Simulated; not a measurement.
# Ca4Si6Ag2B, a composed functional: a self-consistent calculation at fixed positions

Program: an electronic-structure code (development build), plane waves with its own PAW datasets. The cell is a crystal's, with a point defect. It was generated, and needn't be a real material.

## Input

Lengths are in Å, energies in eV and positions fractional. Keys for the starting density, mixing and convergence are left out.

```yaml
crystal:
  lattice:
    - [-4.292143, 7.422696, -0.124385]
    - [4.244497, -0.102259, 4.437448]
    - [4.154252, 7.343024, -0.083417]
  atoms:
    - { symbol: Ca, position: [0.248837, 0.475616, 0.771024] }
    - { symbol: Ca, position: [0.711924, 0.447798, 0.272963] }
    - { symbol: Ca, position: [0.224734, 0.493571, 0.262003] }
    - { symbol: Ca, position: [0.766072, 0.472547, 0.755449] }
    - { symbol: Si, position: [0.822578, 0.985644, 0.308822] }
    - { symbol: Si, position: [0.135136, 0.014049, 0.672181] }
    - { symbol: Si, position: [0.661639, 0.972133, 0.174106] }
    - { symbol: Si, position: [0.317131, 0.97927, 0.830436] }
    - { symbol: Si, position: [0.188871, 0.023968, 0.123174] }
    - { symbol: Si, position: [0.865992, 0.028152, 0.824312] }
    - { symbol: Ag, position: [0.665756, 0.012828, 0.680834] }
    - { symbol: Ag, position: [0.343253, 0.007697, 0.329959] }
    - { symbol: B, position: [0.99112, 0.559829, 0.358941] }
kpoints:
  mp_grid: { grid: [3, 4, 3], shift: [0.5, 0.5, 0.0] }
magnetization:
  spin_polarized: false
scf:
  occupations: { method: fermi_dirac }
  lower_state_search: "off"
hamiltonian:
  pseudopotentials: { kind: paw }
  xc: { exchange: r2scan, correlation: pbesol }
basis:
  ecutwfc: 500
```

## Result

- Free energy: -26531.1030 eV per cell, -2040.8541 eV per atom (its zero depends on the PAW datasets)
- Energy extrapolated to zero smearing: -26531.0356 eV per cell
- Valence electrons: 105
- k-points at the start of the run: 18
- Spin: not polarised

Electrons near each atom are the smooth valence density's integral over a sphere (radii in Å: Ca 1.40, Si 1.40, Ag 1.40, B 1.15). The spheres may overlap, only waves up to 11 Å⁻¹ are summed, and the values aren't ionic charges.

| Atom | Electrons |
|---|---|
| Ca 1 | 8.40 |
| Ca 2 | 8.40 |
| Ca 3 | 8.71 |
| Ca 4 | 8.41 |
| Si 5 | 3.37 |
| Si 6 | 3.60 |
| Si 7 | 3.58 |
| Si 8 | 3.39 |
| Si 9 | 3.51 |
| Si 10 | 3.68 |
| Ag 11 | 18.23 |
| Ag 12 | 18.21 |
| B 13 | 2.77 |

Long-wave Fourier components of the smooth valence density, as its integral over the cell times exp(-iG·r), in electrons:

| h k l | d, Å | Re | Im |
|---|---|---|---|
| 1 0 1 | 7.380 | -15.3 | 0.03 |
| 1 -1 0 | 5.730 | -19.3 | -0.72 |
| 0 0 1 | 5.630 | -13.5 | -1.03 |
| 1 0 0 | 5.606 | -11.6 | 0.20 |
| 0 1 1 | 5.598 | -8.03 | 2.97 |
| 0 1 0 | 4.415 | 13.9 | -6.32 |
| 1 -1 -1 | 4.223 | 28.3 | 1.05 |
| 2 -1 1 | 3.901 | 31.9 | 1.94 |
| 1 -1 1 | 3.837 | -11.7 | 3.44 |
| 1 0 2 | 3.834 | 25.3 | -2.37 |
| 2 0 1 | 3.812 | 18.2 | -3.09 |
| 1 1 2 | 3.777 | 22.8 | -7.02 |
| 1 1 1 | 3.743 | -10.3 | 2.25 |
| 2 -1 0 | 3.695 | 6.52 | -1.42 |

This state isn't known to be the ground state.
